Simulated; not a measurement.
# Sr16S15, PBE: a self-consistent calculation at fixed positions

Program: an electronic-structure code (development build), plane waves with its own PAW datasets. The cell is a crystal's, with a point defect. It was generated, and needn't be a real material.

## Input

Lengths are in Å, energies in eV and positions fractional. Keys for the starting density, mixing and convergence are left out.

```yaml
crystal:
  lattice:
    - [-6.08387044, 6.08387044, 6.08387044]
    - [6.08387044, -6.08387044, 6.08387044]
    - [6.08387044, 6.08387044, -6.08387044]
  atoms:
    - { symbol: Sr, position: [0.997923986, 0.997923986, 0.0], spin: 0.1667 }
    - { symbol: Sr, position: [0.997923986, 0.25, 0.747923986], spin: 0.1667 }
    - { symbol: Sr, position: [0.0, 0.5, 0.5] }
    - { symbol: Sr, position: [0.0, 0.75, 0.25] }
    - { symbol: Sr, position: [0.25, 0.997923986, 0.747923986], spin: 0.1667 }
    - { symbol: Sr, position: [0.25, 0.25, 0.5] }
    - { symbol: Sr, position: [0.25, 0.502076014, 0.252076014], spin: 0.1667 }
    - { symbol: Sr, position: [0.25, 0.75, 0.0] }
    - { symbol: Sr, position: [0.5, 0.0, 0.5] }
    - { symbol: Sr, position: [0.502076014, 0.25, 0.252076014], spin: 0.1667 }
    - { symbol: Sr, position: [0.502076014, 0.502076014, 0.0], spin: 0.1667 }
    - { symbol: Sr, position: [0.5, 0.75, 0.75] }
    - { symbol: Sr, position: [0.75, 0.0, 0.25] }
    - { symbol: Sr, position: [0.75, 0.25, 0.0] }
    - { symbol: Sr, position: [0.75, 0.5, 0.75] }
    - { symbol: Sr, position: [0.75, 0.75, 0.5] }
    - { symbol: S, position: [0.5, 0.5, 0.5] }
    - { symbol: S, position: [0.5, 0.75, 0.25] }
    - { symbol: S, position: [0.5, 0.0, 0.0] }
    - { symbol: S, position: [0.5, 0.25, 0.75] }
    - { symbol: S, position: [0.75, 0.5, 0.25] }
    - { symbol: S, position: [0.75, 0.75, 0.0] }
    - { symbol: S, position: [0.75, 0.0, 0.75] }
    - { symbol: S, position: [0.75, 0.25, 0.5] }
    - { symbol: S, position: [0.0, 0.5, 0.0] }
    - { symbol: S, position: [0.0, 0.75, 0.75] }
    - { symbol: S, position: [0.0, 0.0, 0.5] }
    - { symbol: S, position: [0.0, 0.25, 0.25] }
    - { symbol: S, position: [0.25, 0.5, 0.75] }
    - { symbol: S, position: [0.25, 0.75, 0.5] }
    - { symbol: S, position: [0.25, 0.0, 0.25] }
kpoints:
  mp_grid: { grid: [2, 2, 2], shift: [0.0, 0.0, 0.0] }
magnetization:
  spin_polarized: true
scf:
  occupations: { method: gaussian, width: 0.0755 }
hamiltonian:
  pseudopotentials: { kind: paw }
  xc: pbe
basis:
  ecutwfc: 420
total_charge: 1
```

## Result

- Free energy: -70310.5176 eV per cell, -2268.0812 eV per atom (its zero depends on the PAW datasets)
- Energy extrapolated to zero smearing: -70310.5176 eV per cell
- Valence electrons: 249
- k-points at the start of the run: 3
- Spin: collinear

Electrons near each atom are the smooth valence density's integral over a sphere (radii in Å: Sr 1.40, S 1.32). The spheres may overlap, only waves up to 11 Å⁻¹ are summed, and the values aren't ionic charges. The spin moments are the program's own, from other spheres that don't overlap.

| Atom | Electrons | Spin moment, μB |
|---|---|---|
| Sr 1 | 8.00 | 0.02 |
| Sr 2 | 8.00 | 0.02 |
| Sr 3 | 8.01 | 0.00 |
| Sr 4 | 8.01 | 0.00 |
| Sr 5 | 8.00 | 0.02 |
| Sr 6 | 8.01 | 0.00 |
| Sr 7 | 8.00 | 0.02 |
| Sr 8 | 8.01 | 0.00 |
| Sr 9 | 8.01 | 0.00 |
| Sr 10 | 8.00 | 0.02 |
| Sr 11 | 8.00 | 0.02 |
| Sr 12 | 8.01 | 0.00 |
| Sr 13 | 8.01 | 0.00 |
| Sr 14 | 8.01 | 0.00 |
| Sr 15 | 8.01 | 0.00 |
| Sr 16 | 8.01 | 0.00 |
| S 17 | 5.34 | 0.01 |
| S 18 | 5.34 | 0.01 |
| S 19 | 5.34 | 0.01 |
| S 20 | 5.34 | 0.01 |
| S 21 | 5.34 | 0.01 |
| S 22 | 5.34 | 0.00 |
| S 23 | 5.34 | 0.01 |
| S 24 | 5.34 | 0.00 |
| S 25 | 5.34 | 0.01 |
| S 26 | 5.34 | 0.01 |
| S 27 | 5.34 | 0.01 |
| S 28 | 5.34 | 0.01 |
| S 29 | 5.34 | 0.01 |
| S 30 | 5.34 | 0.00 |
| S 31 | 5.34 | 0.01 |

Long-wave Fourier components of the smooth valence density, as its integral over the cell times exp(-iG·r), in electrons:

| h k l | d, Å | Re | Im |
|---|---|---|---|
| 0 0 1 | 8.604 | -6.11 | 0.00 |
| 0 1 0 | 8.604 | 0.00 | 6.11 |
| 0 1 -1 | 8.604 | 0.00 | 6.11 |
| 1 0 0 | 8.604 | 0.00 | 6.11 |
| 1 0 -1 | 8.604 | 0.00 | 6.11 |
| 1 -1 0 | 8.604 | -6.11 | 0.00 |
| 1 1 -1 | 6.084 | 5.23 | 0.00 |
| 1 -1 1 | 6.084 | -5.23 | 0.00 |
| 1 -1 -1 | 6.084 | -5.23 | 0.00 |
| 0 1 1 | 4.968 | 0.00 | 5.06 |
| 0 1 -2 | 4.968 | 0.00 | 5.06 |
| 0 2 -1 | 4.968 | 5.06 | 0.00 |
| 1 0 1 | 4.968 | 0.00 | 5.06 |
| 1 0 -2 | 4.968 | 0.00 | 5.06 |

This state isn't known to be the ground state.
